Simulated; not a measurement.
# I4Pd2F8, r2SCAN +U: a self-consistent calculation at fixed positions

Program: an electronic-structure code (development build), plane waves with its own PAW datasets. The cell is a known structure type with other elements put in, then strained and with its atoms displaced. It was generated, and needn't be a real material.

## Input

Lengths are in Å, energies in eV and positions fractional. Keys for the starting density, mixing and convergence are left out.

```yaml
crystal:
  lattice:
    - [0.006721, 0.004031, 6.514312]
    - [4.712683, -4.767936, 3.259119]
    - [4.716174, 4.778148, -3.249311]
  atoms:
    - { symbol: I, position: [0.31701, 0.861131, 0.499912] }
    - { symbol: I, position: [0.161957, 0.489608, 0.852688] }
    - { symbol: I, position: [0.670258, 0.132389, 0.493086] }
    - { symbol: I, position: [0.825685, 0.49394, 0.128593] }
    - { symbol: Pd, position: [0.156637, 0.988908, 0.981718] }
    - { symbol: Pd, position: [0.646551, 0.015031, 0.997332] }
    - { symbol: F, position: [0.224063, 0.138519, 0.300187] }
    - { symbol: F, position: [0.354181, 0.702713, 0.123833] }
    - { symbol: F, position: [0.046814, 0.903736, 0.678065] }
    - { symbol: F, position: [0.961628, 0.305403, 0.887144] }
    - { symbol: F, position: [0.78899, 0.706564, 0.91171] }
    - { symbol: F, position: [0.843556, 0.876791, 0.310436] }
    - { symbol: F, position: [0.546103, 0.313967, 0.140359] }
    - { symbol: F, position: [0.446368, 0.128061, 0.686124] }
kpoints:
  mp_grid: { grid: [4, 3, 3], shift: [0.5, 0.5, 0.0] }
magnetization:
  spin_polarized: false
scf:
  occupations: { method: fermi_dirac }
  lower_state_search: "off"
hamiltonian:
  pseudopotentials: { kind: paw }
  xc: r2scan
  hubbard:
    projectors: all-electron-ortho-atomic
    sites: [{ species: Pd, l: d, u: 2.25, j: 0.52 }]
basis:
  ecutwfc: 500
```

## Result

- Free energy: -50541.4092 eV per cell, -3610.1007 eV per atom (its zero depends on the PAW datasets)
- Energy extrapolated to zero smearing: -50541.1750 eV per cell
- Valence electrons: 160
- k-points at the start of the run: 18
- Spin: not polarised

Electrons near each atom are the smooth valence density's integral over a sphere (radii in Å: I 1.40, Pd 1.40, F 0.96). The spheres may overlap, only waves up to 11 Å⁻¹ are summed, and the values aren't ionic charges.

| Atom | Electrons |
|---|---|
| I 1 | 14.79 |
| I 2 | 14.79 |
| I 3 | 14.74 |
| I 4 | 14.75 |
| Pd 5 | 16.93 |
| Pd 6 | 16.90 |
| F 7 | 6.60 |
| F 8 | 6.61 |
| F 9 | 6.65 |
| F 10 | 6.64 |
| F 11 | 6.63 |
| F 12 | 6.62 |
| F 13 | 6.61 |
| F 14 | 6.62 |

Eigenvalues of the Hubbard occupation matrices (for one spin):

- Pd 5 4d: 0.52 0.96 0.99 0.99 0.99
- Pd 6 4d: 0.54 0.96 0.99 0.99 0.99

Long-wave Fourier components of the smooth valence density, as its integral over the cell times exp(-iG·r), in electrons:

| h k l | d, Å | Re | Im |
|---|---|---|---|
| 0 0 1 | 6.717 | 31.5 | 0.13 |
| 0 1 0 | 6.702 | 32.8 | -2.54 |
| 1 0 0 | 5.385 | 2.89 | -1.15 |
| 1 1 -1 | 5.378 | -2.86 | -0.25 |
| 1 1 0 | 5.365 | -4.10 | 2.65 |
| 1 0 -1 | 5.354 | 1.37 | -3.30 |
| 0 1 -1 | 4.775 | -18.8 | -2.42 |
| 0 1 1 | 4.714 | -17.4 | 1.77 |
| 1 0 1 | 3.571 | 26.9 | 15.5 |
| 1 1 -2 | 3.564 | 20.2 | 12.1 |
| 1 -1 0 | 3.563 | -24.2 | -12.7 |
| 1 2 -1 | 3.563 | -20.0 | -15.0 |
| 1 1 1 | 3.552 | -23.0 | -13.3 |
| 1 2 0 | 3.546 | 26.4 | 16.4 |

This state isn't known to be the ground state.
